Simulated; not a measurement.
# TmPt, PBE +U with spin-orbit coupling: a self-consistent calculation at fixed positions

Program: an electronic-structure code (development build), plane waves with its own PAW datasets. The cell is a known structure type with other elements put in, at an estimated volume. It was generated, and needn't be a real material.

## Input

Lengths are in Å, energies in eV and positions fractional. Keys for the starting density, mixing and convergence are left out.

```yaml
crystal:
  lattice:
    - [3.39524218, 0.0, 0.0]
    - [0.0, 3.39524218, 0.0]
    - [0.0, 0.0, 3.39524218]
  atoms:
    - { symbol: Tm, position: [0.0, 0.0, 0.0], spin: 2, spin_axis: [1.0, 0.0, 0.0] }
    - { symbol: Pt, position: [0.5, 0.5, 0.5] }
kpoints:
  mp_grid: { grid: [5, 5, 5], shift: [0.5, 0.5, 0.5] }
magnetization:
  noncollinear: true
  spin_orbit: true
scf:
  occupations: { method: fermi_dirac }
hamiltonian:
  pseudopotentials: { kind: paw_fr }
  xc: pbe
  hubbard:
    projectors: all-electron-ortho-atomic
    sites: [{ species: Tm, l: f, u_eff: 4.56 }]
basis:
  ecutwfc: 420
```

## Result

- Free energy: -25485.8377 eV per cell, -12742.9188 eV per atom (its zero depends on the PAW datasets)
- Energy extrapolated to zero smearing: -25485.8033 eV per cell
- Valence electrons: 41
- k-points at the start of the run: 125 (the crystal's symmetry wasn't imposed)
- Spin: spinor wavefunctions
- Total spin moment of the cell: about (1.3, 0.0, 0.0) μB

Electrons near each atom are the smooth valence density's integral over a sphere (radii in Å: Tm 1.40, Pt 1.40). The spheres may overlap, only waves up to 11 Å⁻¹ are summed, and the values aren't ionic charges. The spin moments are the program's own, under a smooth weight round each atom that overlaps its neighbours', so an atom can show some of a neighbour's spin and they needn't add up to the total.

| Atom | Electrons | Spin moment (x, y, z), μB |
|---|---|---|
| Tm 1 | 20.92 | 1.27, 0.00, 0.00 |
| Pt 2 | 16.97 | 0.00, 0.00, 0.00 |

Eigenvalues of the Hubbard occupation matrices (spin and orbital together):

- Tm 1 4f: 0.01 0.18 1.00 1.00 1.00 1.00 1.00 1.00 1.00 1.00 1.00 1.00 1.00 1.00

Long-wave Fourier components of the smooth valence density, as the integral over the cell of the density times exp(-iG·r), in electrons:

| h k l | d, Å | Re | Im |
|---|---|---|---|
| 0 0 1 | 3.395 | 4.62 | 0.00 |
| 0 1 0 | 3.395 | 4.62 | 0.00 |
| 1 0 0 | 3.395 | 4.62 | 0.00 |
| 0 1 1 | 2.401 | 21.8 | 0.00 |
| 0 1 -1 | 2.401 | 21.8 | 0.00 |
| 1 0 1 | 2.401 | 21.9 | 0.00 |
| 1 0 -1 | 2.401 | 21.9 | 0.00 |
| 1 1 0 | 2.401 | 21.9 | 0.00 |
| 1 -1 0 | 2.401 | 21.9 | 0.00 |
| 1 1 1 | 1.960 | 5.23 | 0.00 |
| 1 1 -1 | 1.960 | 5.23 | 0.00 |
| 1 -1 1 | 1.960 | 5.23 | 0.00 |
| 1 -1 -1 | 1.960 | 5.23 | 0.00 |
| 0 0 2 | 1.698 | 14.1 | 0.00 |

This state isn't known to be the ground state. An open f shell has many self-consistent states, and a run often ends in a higher one.
